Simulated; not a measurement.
# KAlGeH, r2SCAN: a self-consistent calculation at fixed positions

Program: an electronic-structure code (development build), plane waves with its own PAW datasets. The cell is a known structure type with other elements put in, at an estimated volume. It was generated, and needn't be a real material.

## Input

Lengths are in Å, energies in eV and positions fractional. Keys for the starting density, mixing and convergence are left out.

```yaml
crystal:
  lattice:
    - [2.171357, 3.7609, 0.0]
    - [-2.171357, 3.7609, 0.0]
    - [0.0, 0.0, 5.213509]
  atoms:
    - { symbol: K, position: [0.0, 0.0, 0.0] }
    - { symbol: Al, position: [0.66667, 0.66666, 0.5395] }
    - { symbol: Ge, position: [0.33333, 0.33334, 0.4551] }
    - { symbol: H, position: [0.66667, 0.66666, 0.8703] }
kpoints:
  mp_grid: { grid: [5, 5, 4], shift: [0.0, 0.0, 0.0] }
magnetization:
  spin_polarized: false
scf:
  occupations: { method: fermi_dirac, width: 0.0602 }
  lower_state_search: "off"
hamiltonian:
  pseudopotentials: { kind: paw }
  xc: r2scan
basis:
  ecutwfc: 500
```

## Result

- Free energy: -6402.0083 eV per cell, -1600.5021 eV per atom (its zero depends on the PAW datasets)
- Energy extrapolated to zero smearing: -6401.9868 eV per cell
- Valence electrons: 27
- k-points at the start of the run: 17
- Spin: not polarised

Electrons near each atom are the smooth valence density's integral over a sphere (radii in Å: K 1.40, Al 1.40, Ge 1.40, H 0.66). The spheres may overlap, only waves up to 11 Å⁻¹ are summed, and the values aren't ionic charges.

| Atom | Electrons |
|---|---|
| K 1 | 7.86 |
| Al 2 | 2.15 |
| Ge 3 | 12.94 |
| H 4 | 0.66 |

Long-wave Fourier components of the smooth valence density, as its integral over the cell times exp(-iG·r), in electrons:

| h k l | d, Å | Re | Im |
|---|---|---|---|
| 0 0 1 | 5.213 | -5.67 | -2.30 |
| 0 1 0 | 3.761 | -0.39 | -7.84 |
| 1 0 0 | 3.761 | -0.39 | -7.84 |
| 1 1 0 | 3.761 | -0.39 | 7.84 |
| 0 1 1 | 3.050 | 6.85 | 9.17 |
| 0 1 -1 | 3.050 | 12.8 | 7.17 |
| 1 0 1 | 3.050 | 6.85 | 9.17 |
| 1 0 -1 | 3.050 | 12.8 | 7.17 |
| 1 1 1 | 3.050 | 12.8 | -7.17 |
| 1 1 -1 | 3.050 | 6.85 | -9.17 |
| 0 0 2 | 2.607 | 12.1 | 5.42 |
| 1 2 0 | 2.171 | 11.5 | 0.00 |
| 1 -1 0 | 2.171 | 11.5 | 0.00 |
| 2 1 0 | 2.171 | 11.5 | 0.00 |

This state isn't known to be the ground state.
